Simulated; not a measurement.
# Mg2Rh12As8, a composed functional: a self-consistent calculation at fixed positions

Program: an electronic-structure code (development build), plane waves with its own PAW datasets. The cell is strained, with displaced atoms. It was generated, and needn't be a real material.

## Input

Lengths are in Å, energies in eV and positions fractional. Keys for the starting density, mixing and convergence are left out.

```yaml
crystal:
  lattice:
    - [3.635346, 6.550663, -0.259531]
    - [-3.804096, 6.648091, -0.147773]
    - [-0.111035, -0.233637, 7.500134]
  atoms:
    - { symbol: Mg, position: [0.997154, 0.997703, 0.998313] }
    - { symbol: Mg, position: [0.030589, 0.985383, 0.503101] }
    - { symbol: Rh, position: [0.535782, 0.923337, 0.994619] }
    - { symbol: Rh, position: [0.520711, 0.92933, 0.493685] }
    - { symbol: Rh, position: [0.940159, 0.53941, 0.986809] }
    - { symbol: Rh, position: [0.912476, 0.540934, 0.494254] }
    - { symbol: Rh, position: [0.543883, 0.530281, 0.016183] }
    - { symbol: Rh, position: [0.538118, 0.532385, 0.497442] }
    - { symbol: Rh, position: [0.187988, 0.623752, 0.237] }
    - { symbol: Rh, position: [0.179924, 0.588522, 0.750956] }
    - { symbol: Rh, position: [0.621571, 0.191886, 0.266069] }
    - { symbol: Rh, position: [0.630204, 0.176063, 0.750829] }
    - { symbol: Rh, position: [0.186879, 0.188264, 0.235898] }
    - { symbol: Rh, position: [0.198991, 0.177835, 0.748434] }
    - { symbol: As, position: [0.331106, 0.332749, 0.990927] }
    - { symbol: As, position: [0.329542, 0.331333, 0.512158] }
    - { symbol: As, position: [0.803794, 0.368344, 0.263856] }
    - { symbol: As, position: [0.819034, 0.376232, 0.750174] }
    - { symbol: As, position: [0.364662, 0.810602, 0.249848] }
    - { symbol: As, position: [0.388517, 0.788793, 0.762952] }
    - { symbol: As, position: [0.820858, 0.810717, 0.243627] }
    - { symbol: As, position: [0.818131, 0.794099, 0.76593] }
kpoints:
  mp_grid: { grid: [3, 3, 3], shift: [0.5, 0.0, 0.5] }
magnetization:
  spin_polarized: false
scf:
  occupations: { method: fermi_dirac, width: 0.1034 }
  lower_state_search: "off"
hamiltonian:
  pseudopotentials: { kind: paw }
  xc: { exchange: rpbe, correlation: lyp }
basis:
  ecutwfc: 420
```

## Result

- Free energy: -119647.9364 eV per cell, -5438.5426 eV per atom (its zero depends on the PAW datasets)
- Energy extrapolated to zero smearing: -119647.7186 eV per cell
- Valence electrons: 344
- k-points at the start of the run: 14
- Spin: not polarised

Electrons near each atom are the smooth valence density's integral over a sphere (radii in Å: Mg 1.40, Rh 1.40, As 1.40). The spheres may overlap, only waves up to 11 Å⁻¹ are summed, and the values aren't ionic charges.

| Atom | Electrons |
|---|---|
| Mg 1 | 8.78 |
| Mg 2 | 8.75 |
| Rh 3 | 16.31 |
| Rh 4 | 16.20 |
| Rh 5 | 16.43 |
| Rh 6 | 16.29 |
| Rh 7 | 16.30 |
| Rh 8 | 16.31 |
| Rh 9 | 16.37 |
| Rh 10 | 16.45 |
| Rh 11 | 16.29 |
| Rh 12 | 16.24 |
| Rh 13 | 16.25 |
| Rh 14 | 16.32 |
| As 15 | 14.34 |
| As 16 | 14.26 |
| As 17 | 14.45 |
| As 18 | 14.29 |
| As 19 | 14.38 |
| As 20 | 14.24 |
| As 21 | 14.32 |
| As 22 | 14.47 |

Long-wave Fourier components of the smooth valence density, as its integral over the cell times exp(-iG·r), in electrons:

| h k l | d, Å | Re | Im |
|---|---|---|---|
| 0 0 1 | 7.487 | 2.90 | 1.04 |
| 1 1 0 | 6.588 | -27.4 | 0.10 |
| 0 1 0 | 6.552 | -28.5 | -0.53 |
| 1 0 0 | 6.401 | -23.6 | -2.55 |
| 1 1 -1 | 5.107 | -1.23 | 14.6 |
| 1 0 -1 | 5.008 | 2.73 | -3.42 |
| 0 1 -1 | 4.940 | -1.70 | 6.98 |
| 0 1 1 | 4.921 | 2.28 | 1.26 |
| 1 1 1 | 4.799 | -4.46 | -5.57 |
| 1 0 1 | 4.734 | 3.32 | -0.22 |
| 1 2 0 | 3.828 | -12.1 | -5.78 |
| 0 0 2 | 3.743 | -29.6 | 5.59 |
| 2 1 0 | 3.737 | -17.1 | 7.49 |
| 1 -1 0 | 3.717 | -14.9 | -4.02 |

This state isn't known to be the ground state.
